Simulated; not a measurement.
# CuBr, PBE with spin-orbit coupling: a self-consistent calculation at fixed positions

Program: an electronic-structure code (development build), plane waves with its own PAW datasets. The cell is a known structure type with other elements put in, at an estimated volume. It was generated, and needn't be a real material.

## Input

Lengths are in Å, energies in eV and positions fractional. Keys for the starting density, mixing and convergence are left out.

```yaml
crystal:
  lattice:
    - [0.0, 2.832308, 2.832308]
    - [2.832308, 0.0, 2.832308]
    - [2.832308, 2.832308, 0.0]
  atoms:
    - { symbol: Cu, position: [0.0, 0.0, 0.0], spin: 1, spin_axis: [0.70711, 0.70711, 0.0] }
    - { symbol: Br, position: [0.25, 0.25, 0.25] }
kpoints:
  mp_grid: { grid: [6, 6, 6], shift: [0.0, 0.0, 0.0] }
magnetization:
  noncollinear: true
  spin_orbit: true
scf:
  occupations: { method: gaussian, width: 0.2958 }
hamiltonian:
  pseudopotentials: { kind: paw_fr }
  xc: pbe
basis:
  ecutwfc: 420
```

## Result

- Free energy: -9409.5501 eV per cell, -4704.7750 eV per atom (its zero depends on the PAW datasets)
- Energy extrapolated to zero smearing: -9409.5490 eV per cell
- Valence electrons: 26
- k-points at the start of the run: 75
- Spin: spinor wavefunctions, with every site's spin moment under 0.01 μB

Electrons near each atom are the smooth valence density's integral over a sphere (radii in Å: Cu 1.40, Br 1.40). The spheres may overlap, only waves up to 11 Å⁻¹ are summed, and the values aren't ionic charges.

| Atom | Electrons |
|---|---|
| Cu 1 | 18.39 |
| Br 2 | 6.23 |

Long-wave Fourier components of the smooth valence density, as its integral over the cell times exp(-iG·r), in electrons:

| h k l | d, Å | Re | Im |
|---|---|---|---|
| 0 0 1 | 3.271 | 15.1 | -3.27 |
| 0 1 0 | 3.271 | 15.1 | -3.27 |
| 1 0 0 | 3.271 | 15.1 | -3.27 |
| 1 1 1 | 3.271 | 15.1 | 3.27 |
| 0 1 1 | 2.832 | 11.7 | 0.00 |
| 1 0 1 | 2.832 | 11.7 | 0.00 |
| 1 1 0 | 2.832 | 11.7 | 0.00 |
| 0 1 -1 | 2.003 | 12.2 | 0.00 |
| 1 0 -1 | 2.003 | 12.2 | 0.00 |
| 1 1 2 | 2.003 | 12.2 | 0.00 |
| 1 2 1 | 2.003 | 12.2 | 0.00 |
| 1 -1 0 | 2.003 | 12.2 | 0.00 |
| 2 1 1 | 2.003 | 12.2 | 0.00 |
| 0 1 2 | 1.708 | 9.97 | 0.17 |

This state isn't known to be the ground state.
